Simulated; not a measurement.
# U2B2N2, PBEsol +U: a self-consistent calculation at fixed positions

Program: an electronic-structure code (development build), plane waves with its own PAW datasets. The cell matches entry 1511244 of the Crystallography Open Database, at 1.024 times its volume per atom.

## Input

Lengths are in Å, energies in eV and positions fractional. Keys for the starting density, mixing and convergence are left out.

```yaml
crystal:
  lattice:
    - [3.613754, 0.0, 0.0]
    - [1.806877, -5.960916, 0.0]
    - [0.0, 0.0, -3.351979]
  atoms:
    - { symbol: U, position: [0.1386, 0.7228, 0.75], spin: 2.0 }
    - { symbol: U, position: [0.8614, 0.2772, 0.25], spin: -2.0 }
    - { symbol: B, position: [0.4624, 0.0752, 0.75], spin: 0.0 }
    - { symbol: B, position: [0.5376, 0.9248, 0.25], spin: 0.0 }
    - { symbol: "N", position: [0.3357, 0.3286, 0.75], spin: 0.0 }
    - { symbol: "N", position: [0.6643, 0.6714, 0.25], spin: 0.0 }
kpoints:
  mp_grid: { grid: [5, 3, 5], shift: [0.5, 0.5, 0.5] }
magnetization:
  spin_polarized: true
scf:
  occupations: { method: fermi_dirac, width: 0.0257 }
hamiltonian:
  pseudopotentials: { kind: paw }
  xc: pbesol
  hubbard:
    projectors: atomic
    sites: [{ species: U, l: f, u_eff: 4.67 }]
    double_counting: amf
basis:
  ecutwfc: 420
```

## Result

- Free energy: -28884.5236 eV per cell, -4814.0873 eV per atom (its zero depends on the PAW datasets)
- Energy extrapolated to zero smearing: -28884.5231 eV per cell
- Valence electrons: 44
- k-points at the start of the run: 24
- Spin: collinear
- Total spin moment of the cell: about 0.0 μB

Electrons near each atom are the smooth valence density's integral over a sphere (radii in Å: U 1.40, B 1.15, N 1.02). The spheres may overlap, only waves up to 11 Å⁻¹ are summed, and the values aren't ionic charges. The spin moments are the program's own, from other spheres that don't overlap.

| Atom | Electrons | Spin moment, μB |
|---|---|---|
| U 1 | 11.09 | 0.02 |
| U 2 | 11.09 | -0.02 |
| B 3 | 3.45 | 0.00 |
| B 4 | 3.45 | 0.00 |
| N 5 | 5.12 | 0.00 |
| N 6 | 5.12 | 0.00 |

Long-wave Fourier components of the smooth valence density, as the integral over the cell of the density times exp(-iG·r), in electrons:

| h k l | d, Å | Re | Im |
|---|---|---|---|
| 0 1 0 | 5.961 | -3.50 | 0.00 |
| 1 0 0 | 3.458 | 1.75 | 0.00 |
| 1 1 0 | 3.458 | 1.75 | 0.00 |
| 0 2 0 | 2.981 | -12.1 | 0.00 |
| 0 1 1 | 2.922 | -3.30 | 0.00 |
| 0 1 -1 | 2.922 | 3.30 | 0.00 |
| 1 2 0 | 2.674 | -3.25 | 0.01 |
| 1 -1 0 | 2.674 | -3.25 | 0.01 |
| 1 0 1 | 2.407 | 10.5 | -0.01 |
| 1 0 -1 | 2.407 | -10.5 | 0.01 |
| 1 1 1 | 2.407 | -10.5 | 0.01 |
| 1 1 -1 | 2.407 | 10.5 | -0.01 |
| 0 2 1 | 2.227 | -1.09 | 0.00 |
| 0 2 -1 | 2.227 | 1.09 | 0.00 |

This state isn't known to be the ground state. An open f shell has many self-consistent states, and a run often ends in a higher one.
